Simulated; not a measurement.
# O6ScSr2Cu, a composed functional: a self-consistent calculation at fixed positions

Program: an electronic-structure code (development build), plane waves with its own PAW datasets. The cell is a known structure type with other elements put in, at an estimated volume. It was generated, and needn't be a real material.

## Input

Lengths are in Å, energies in eV and positions fractional. Keys for the starting density, mixing and convergence are left out.

```yaml
crystal:
  lattice:
    - [0.0, 5.582426, 0.0]
    - [5.582426, 0.0, 0.0]
    - [2.791213, 2.791213, -3.974581]
  atoms:
    - { symbol: O, position: [0.227, 0.289, 0.0] }
    - { symbol: O, position: [0.289, 0.773, 0.0] }
    - { symbol: O, position: [0.773, 0.711, 0.0] }
    - { symbol: O, position: [0.711, 0.227, 0.0] }
    - { symbol: O, position: [0.255, 0.255, 0.49] }
    - { symbol: O, position: [0.745, 0.745, 0.51] }
    - { symbol: Sc, position: [0.5, 0.5, 0.0] }
    - { symbol: Sr, position: [0.75, 0.25, 0.5] }
    - { symbol: Sr, position: [0.25, 0.75, 0.5] }
    - { symbol: Cu, position: [0.0, 0.0, 0.0] }
kpoints:
  mp_grid: { grid: [4, 4, 5], shift: [0.5, 0.5, 0.5] }
magnetization:
  spin_polarized: false
scf:
  occupations: { method: fermi_dirac }
  lower_state_search: "off"
hamiltonian:
  pseudopotentials: { kind: paw }
  xc: { exchange: r2scan, correlation: pbe }
basis:
  ecutwfc: 500
```

## Result

- Free energy: -19298.0588 eV per cell, -1929.8059 eV per atom (its zero depends on the PAW datasets)
- Energy extrapolated to zero smearing: -19297.9642 eV per cell
- Valence electrons: 86
- k-points at the start of the run: 40
- Spin: not polarised

Electrons near each atom are the smooth valence density's integral over a sphere (radii in Å: O 0.95, Sc 1.40, Sr 1.40, Cu 1.40). The spheres may overlap, only waves up to 11 Å⁻¹ are summed, and the values aren't ionic charges.

| Atom | Electrons |
|---|---|
| O 1 | 5.67 |
| O 2 | 5.67 |
| O 3 | 5.67 |
| O 4 | 5.67 |
| O 5 | 5.66 |
| O 6 | 5.66 |
| Sc 7 | 11.17 |
| Sr 8 | 8.02 |
| Sr 9 | 8.02 |
| Cu 10 | 18.77 |

Long-wave Fourier components of the smooth valence density, as its integral over the cell times exp(-iG·r), in electrons:

| h k l | d, Å | Re | Im |
|---|---|---|---|
| 0 1 0 | 4.568 | 6.77 | 0.00 |
| 0 1 1 | 4.568 | 6.77 | 0.00 |
| 1 0 0 | 4.568 | 6.77 | 0.00 |
| 1 0 1 | 4.568 | 6.77 | 0.00 |
| 0 0 1 | 3.975 | 21.7 | 0.00 |
| 1 1 1 | 3.947 | 20.9 | 0.00 |
| 1 -1 0 | 3.947 | 20.9 | 0.00 |
| 1 1 0 | 2.801 | 19.1 | 0.00 |
| 1 1 2 | 2.801 | 19.1 | 0.00 |
| 1 -1 1 | 2.801 | 19.1 | 0.00 |
| 1 -1 -1 | 2.801 | 19.1 | 0.00 |
| 0 2 1 | 2.791 | 21.0 | 0.00 |
| 2 0 1 | 2.791 | 21.0 | 0.00 |
| 0 1 2 | 2.394 | 7.63 | 0.00 |

This state isn't known to be the ground state.
